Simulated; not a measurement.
# Te2Pb, PBE: a self-consistent calculation at fixed positions

Program: an electronic-structure code (development build), plane waves with its own PAW datasets. The cell is a known structure type with other elements put in, at an estimated volume. It was generated, and needn't be a real material.

## Input

Lengths are in Å, energies in eV and positions fractional. Keys for the starting density, mixing and convergence are left out.

```yaml
crystal:
  lattice:
    - [0.0, 3.642327, 3.642327]
    - [3.642327, 0.0, 3.642327]
    - [3.642327, 3.642327, 0.0]
  atoms:
    - { symbol: Te, position: [0.25, 0.25, 0.25] }
    - { symbol: Te, position: [0.75, 0.75, 0.75] }
    - { symbol: Pb, position: [0.0, 0.0, 0.0] }
kpoints:
  mp_grid: { grid: [4, 4, 4], shift: [0.0, 0.0, 0.0] }
magnetization:
  spin_polarized: false
scf:
  occupations: { method: fermi_dirac, width: 0.0172 }
  lower_state_search: "off"
hamiltonian:
  pseudopotentials: { kind: paw }
  xc: pbe
basis:
  ecutwfc: 420
```

## Result

- Free energy: -25865.8305 eV per cell, -8621.9435 eV per atom (its zero depends on the PAW datasets)
- Energy extrapolated to zero smearing: -25865.8268 eV per cell
- Valence electrons: 46
- k-points at the start of the run: 8
- Spin: not polarised

Electrons near each atom are the smooth valence density's integral over a sphere (radii in Å: Te 1.40, Pb 1.40). The spheres may overlap, only waves up to 11 Å⁻¹ are summed, and the values aren't ionic charges.

| Atom | Electrons |
|---|---|
| Te 1 | 14.02 |
| Te 2 | 14.02 |
| Pb 3 | 11.98 |

Long-wave Fourier components of the smooth valence density, as its integral over the cell times exp(-iG·r), in electrons:

| h k l | d, Å | Re | Im |
|---|---|---|---|
| 0 0 1 | 4.206 | 9.80 | 0.00 |
| 0 1 0 | 4.206 | 9.80 | 0.00 |
| 1 0 0 | 4.206 | 9.80 | 0.00 |
| 1 1 1 | 4.206 | 9.80 | 0.00 |
| 0 1 1 | 3.642 | -12.9 | 0.00 |
| 1 0 1 | 3.642 | -12.9 | 0.00 |
| 1 1 0 | 3.642 | -12.9 | 0.00 |
| 0 1 -1 | 2.575 | 22.4 | 0.00 |
| 1 0 -1 | 2.575 | 22.4 | 0.00 |
| 1 1 2 | 2.575 | 22.4 | 0.00 |
| 1 2 1 | 2.575 | 22.4 | 0.00 |
| 1 -1 0 | 2.575 | 22.4 | 0.00 |
| 2 1 1 | 2.575 | 22.4 | 0.00 |
| 0 1 2 | 2.196 | 4.96 | 0.00 |

This state isn't known to be the ground state.
